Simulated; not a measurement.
# LiIn2, a composed functional: a self-consistent calculation at fixed positions

Program: an electronic-structure code (development build), plane waves with its own PAW datasets. The cell is a known structure type with other elements put in, at an estimated volume. It was generated, and needn't be a real material.

## Input

Lengths are in Å, energies in eV and positions fractional. Keys for the starting density, mixing and convergence are left out.

```yaml
crystal:
  lattice:
    - [4.595586, 0.0, 0.0]
    - [-2.297793, 3.979898, 0.0]
    - [0.0, 0.0, 3.425884]
  atoms:
    - { symbol: Li, position: [0.0, 0.0, 0.0] }
    - { symbol: In, position: [0.3333, 0.6667, 0.5] }
    - { symbol: In, position: [0.6666, 0.3333, 0.5] }
kpoints:
  mp_grid: { grid: [3, 3, 4], shift: [0, 0, 0] }
magnetization:
  spin_polarized: false
scf:
  occupations: { method: fermi_dirac, width: 0.0409 }
hamiltonian:
  pseudopotentials: { kind: paw }
  xc: { exchange: pbe, correlation: pbe, exx: { coeff: 0.157 } }
basis:
  ecutwfc: 420
```

## Result

The hybrid ran on the mesh above. Its free energy and density were then corrected to a 5×5×5 mesh, by adding the change that a PBE run showed between the two meshes.

- Free energy: -11404.5120 eV per cell, -3801.5040 eV per atom (its zero depends on the PAW datasets)
- Valence electrons: 29
- k-points at the start of the run: 12
- Spin: not polarised

Electrons near each atom are the smooth valence density's integral over a sphere (radii in Å: Li 1.40, In 1.40). The spheres may overlap, only waves up to 11 Å⁻¹ are summed, and the values aren't ionic charges.

| Atom | Electrons |
|---|---|
| Li 1 | 2.54 |
| In 2 | 11.65 |
| In 3 | 11.65 |

Long-wave Fourier components of the smooth valence density, as its integral over the cell times exp(-iG·r), in electrons:

| h k l | d, Å | Re | Im |
|---|---|---|---|
| 0 1 0 | 3.980 | -7.19 | 0.00 |
| 1 0 0 | 3.980 | -7.20 | 0.00 |
| 1 -1 0 | 3.980 | -7.20 | 0.00 |
| 0 0 1 | 3.426 | -14.9 | 0.00 |
| 0 1 1 | 2.596 | 8.24 | 0.00 |
| 0 1 -1 | 2.596 | 8.24 | 0.00 |
| 1 0 1 | 2.596 | 8.25 | 0.00 |
| 1 0 -1 | 2.596 | 8.25 | 0.00 |
| 1 -1 1 | 2.596 | 8.25 | 0.00 |
| 1 -1 -1 | 2.596 | 8.25 | 0.00 |
| 1 1 0 | 2.298 | 12.8 | 0.00 |
| 1 -2 0 | 2.298 | 12.8 | 0.00 |
| 2 -1 0 | 2.298 | 12.8 | 0.01 |
| 0 2 0 | 1.990 | -3.09 | 0.00 |

This state isn't known to be the ground state.
